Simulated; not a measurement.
# LaTl, PBE: a self-consistent calculation at fixed positions

Program: an electronic-structure code (development build), plane waves with its own PAW datasets. The cell is a known structure type with other elements put in, at an estimated volume. It was generated, and needn't be a real material.

## Input

Lengths are in Å, energies in eV and positions fractional. Keys for the starting density, mixing and convergence are left out.

```yaml
crystal:
  lattice:
    - [3.965705, 0.0, 0.0]
    - [0.0, 3.965705, 0.0]
    - [0.0, 0.0, 3.965705]
  atoms:
    - { symbol: La, position: [0.0, 0.0, 0.0] }
    - { symbol: Tl, position: [0.5, 0.5, 0.5] }
kpoints:
  mp_grid: { grid: [5, 5, 5], shift: [0.5, 0.5, 0.5] }
magnetization:
  spin_polarized: false
scf:
  occupations: { method: fermi_dirac, width: 0.0684 }
  lower_state_search: "off"
hamiltonian:
  pseudopotentials: { kind: paw }
  xc: pbe
basis:
  ecutwfc: 420
```

## Result

- Free energy: -17695.0894 eV per cell, -8847.5447 eV per atom (its zero depends on the PAW datasets)
- Energy extrapolated to zero smearing: -17695.0744 eV per cell
- Valence electrons: 24
- k-points at the start of the run: 10
- Spin: not polarised

Electrons near each atom are the smooth valence density's integral over a sphere (radii in Å: La 1.40, Tl 1.40). The spheres may overlap, only waves up to 11 Å⁻¹ are summed, and the values aren't ionic charges.

| Atom | Electrons |
|---|---|
| La 1 | 8.20 |
| Tl 2 | 11.36 |

Long-wave Fourier components of the smooth valence density, as its integral over the cell times exp(-iG·r), in electrons:

| h k l | d, Å | Re | Im |
|---|---|---|---|
| 0 0 1 | 3.966 | -3.03 | 0.00 |
| 0 1 0 | 3.966 | -3.03 | 0.00 |
| 1 0 0 | 3.966 | -3.03 | 0.00 |
| 0 1 1 | 2.804 | 9.85 | 0.00 |
| 0 1 -1 | 2.804 | 9.85 | 0.00 |
| 1 0 1 | 2.804 | 9.85 | 0.00 |
| 1 0 -1 | 2.804 | 9.85 | 0.00 |
| 1 1 0 | 2.804 | 9.85 | 0.00 |
| 1 -1 0 | 2.804 | 9.85 | 0.00 |
| 1 1 1 | 2.290 | -2.47 | 0.00 |
| 1 1 -1 | 2.290 | -2.47 | 0.00 |
| 1 -1 1 | 2.290 | -2.47 | 0.00 |
| 1 -1 -1 | 2.290 | -2.47 | 0.00 |
| 0 0 2 | 1.983 | 5.14 | 0.00 |

This state isn't known to be the ground state.
